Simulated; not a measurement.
# I8Au2H2, PBE: a self-consistent calculation at fixed positions

Program: an electronic-structure code (development build), plane waves with its own PAW datasets. The cell is a known structure type with other elements put in, then strained and with its atoms displaced. It was generated, and needn't be a real material.

## Input

Lengths are in Å, energies in eV and positions fractional. Keys for the starting density, mixing and convergence are left out.

```yaml
crystal:
  lattice:
    - [11.333361, -0.01038, 6.067894]
    - [-0.009691, 4.321057, 0.010821]
    - [-3.685055, 0.023383, 6.066664]
  atoms:
    - { symbol: I, position: [0.117888, 0.975391, 0.31926] }
    - { symbol: I, position: [0.380942, 0.563425, 0.175603] }
    - { symbol: I, position: [0.888622, 0.952081, 0.615784] }
    - { symbol: I, position: [0.626352, 0.539889, 0.776105] }
    - { symbol: Au, position: [0.008799, 0.998504, 0.012672] }
    - { symbol: Au, position: [0.477845, 0.474548, 0.524882] }
    - { symbol: I, position: [0.145818, 0.347155, 0.854326] }
    - { symbol: I, position: [0.366646, 0.889757, 0.660338] }
    - { symbol: I, position: [0.853281, 0.629513, 0.118483] }
    - { symbol: I, position: [0.641764, 0.161616, 0.311918] }
    - { symbol: H, position: [0.994663, 0.56425, 0.450603] }
    - { symbol: H, position: [0.505198, 0.075818, 0.995824] }
kpoints:
  mp_grid: { grid: [2, 4, 3], shift: [0.0, 0.0, 0.0] }
magnetization:
  spin_polarized: false
scf:
  occupations: { method: fermi_dirac }
  lower_state_search: "off"
hamiltonian:
  pseudopotentials: { kind: paw }
  xc: pbe
basis:
  ecutwfc: 420
```

## Result

- Free energy: -86428.7691 eV per cell, -7202.3974 eV per atom (its zero depends on the PAW datasets)
- Energy extrapolated to zero smearing: -86428.6968 eV per cell
- Valence electrons: 176
- k-points at the start of the run: 14
- Spin: not polarised

Electrons near each atom are the smooth valence density's integral over a sphere (radii in Å: I 1.40, Au 1.40, H 0.66). The spheres may overlap, only waves up to 11 Å⁻¹ are summed, and the values aren't ionic charges.

| Atom | Electrons |
|---|---|
| I 1 | 15.04 |
| I 2 | 14.99 |
| I 3 | 14.92 |
| I 4 | 15.05 |
| Au 5 | 17.83 |
| Au 6 | 17.87 |
| I 7 | 15.06 |
| I 8 | 15.07 |
| I 9 | 15.01 |
| I 10 | 14.94 |
| H 11 | 0.39 |
| H 12 | 0.38 |

Long-wave Fourier components of the smooth valence density, as its integral over the cell times exp(-iG·r), in electrons:

| h k l | d, Å | Re | Im |
|---|---|---|---|
| 1 0 0 | 12.837 | -0.13 | -2.83 |
| 0 0 1 | 7.088 | -1.61 | -0.68 |
| 2 0 0 | 6.418 | 26.9 | 2.72 |
| 1 0 -1 | 6.352 | 30.0 | 4.34 |
| 1 0 1 | 6.067 | 35.0 | -7.08 |
| 2 0 -1 | 4.891 | -3.33 | -8.34 |
| 2 0 1 | 4.634 | -4.79 | -5.56 |
| 0 1 0 | 4.321 | 1.27 | 7.84 |
| 3 0 0 | 4.279 | 2.17 | -10.4 |
| 1 -1 0 | 4.097 | 43.6 | -5.52 |
| 1 1 0 | 4.094 | 40.5 | -1.36 |
| 3 0 -1 | 3.754 | 26.1 | 0.67 |
| 0 1 1 | 3.700 | -10.6 | -4.51 |
| 0 1 -1 | 3.679 | -8.20 | 6.54 |

This state isn't known to be the ground state.
